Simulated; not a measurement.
# Cl2Co2, PBE: a self-consistent calculation at fixed positions

Program: an electronic-structure code (development build), plane waves with its own PAW datasets. The cell is a known structure type with other elements put in, then strained and with its atoms displaced. It was generated, and needn't be a real material.

## Input

Lengths are in Å, energies in eV and positions fractional. Keys for the starting density, mixing and convergence are left out.

```yaml
crystal:
  lattice:
    - [1.865809, 3.292175, 0.022225]
    - [-1.857642, 3.28746, -0.071608]
    - [0.127144, -0.038633, 5.098007]
  atoms:
    - { symbol: Cl, position: [0.358811, 0.340087, 0.241096] }
    - { symbol: Cl, position: [0.665236, 0.622152, 0.726211] }
    - { symbol: Co, position: [0.01385, 0.999572, 0.97265], spin: 3, spin_axis: [0.02493, -0.00758, 0.99966] }
    - { symbol: Co, position: [0.995398, 0.983809, 0.503494], spin: 3, spin_axis: [0.02493, -0.00758, 0.99966] }
kpoints:
  mp_grid: { grid: [6, 6, 4], shift: [0.0, 0.5, 0.0] }
magnetization:
  noncollinear: true
  spin_orbit: false
scf:
  occupations: { method: fermi_dirac }
hamiltonian:
  pseudopotentials: { kind: paw }
  xc: pbe
basis:
  ecutwfc: 420
```

## Result

- Free energy: -12410.7027 eV per cell, -3102.6757 eV per atom (its zero depends on the PAW datasets)
- Energy extrapolated to zero smearing: -12410.6704 eV per cell
- Valence electrons: 48
- k-points at the start of the run: 72
- Spin: spinor wavefunctions
- Total spin moment of the cell: about (0.1, 0.0, 4.0) μB

Electrons near each atom are the smooth valence density's integral over a sphere (radii in Å: Cl 1.28, Co 1.39). The spheres may overlap, only waves up to 11 Å⁻¹ are summed, and the values aren't ionic charges. The spin moments are the program's own, under a smooth weight round each atom that overlaps its neighbours', so an atom can show some of a neighbour's spin and they needn't add up to the total.

| Atom | Electrons | Spin moment (x, y, z), μB |
|---|---|---|
| Cl 1 | 6.31 | 0.00, 0.00, 0.14 |
| Cl 2 | 6.37 | 0.00, 0.00, 0.15 |
| Co 3 | 16.41 | 0.04, -0.01, 1.81 |
| Co 4 | 16.52 | 0.04, -0.01, 1.77 |

Long-wave Fourier components of the smooth valence density, as its integral over the cell times exp(-iG·r), in electrons:

| h k l | d, Å | Re | Im |
|---|---|---|---|
| 0 0 1 | 5.093 | -0.73 | 2.87 |
| 1 1 0 | 3.289 | 24.0 | 0.52 |
| 1 0 0 | 3.242 | 21.7 | -0.42 |
| 0 1 0 | 3.234 | 21.2 | 0.78 |
| 0 1 -1 | 2.795 | 4.90 | -3.50 |
| 1 1 -1 | 2.783 | -6.10 | -4.60 |
| 1 0 1 | 2.781 | -4.93 | 0.84 |
| 1 1 1 | 2.744 | 5.82 | 0.63 |
| 1 0 -1 | 2.691 | 4.47 | -4.57 |
| 0 1 1 | 2.669 | -4.32 | 0.21 |
| 0 0 2 | 2.546 | 17.1 | 2.29 |
| 0 1 -2 | 2.052 | 20.7 | -2.01 |
| 1 0 2 | 2.039 | 21.1 | 2.60 |
| 1 1 -2 | 2.029 | 19.5 | -2.53 |

This state isn't known to be the ground state.
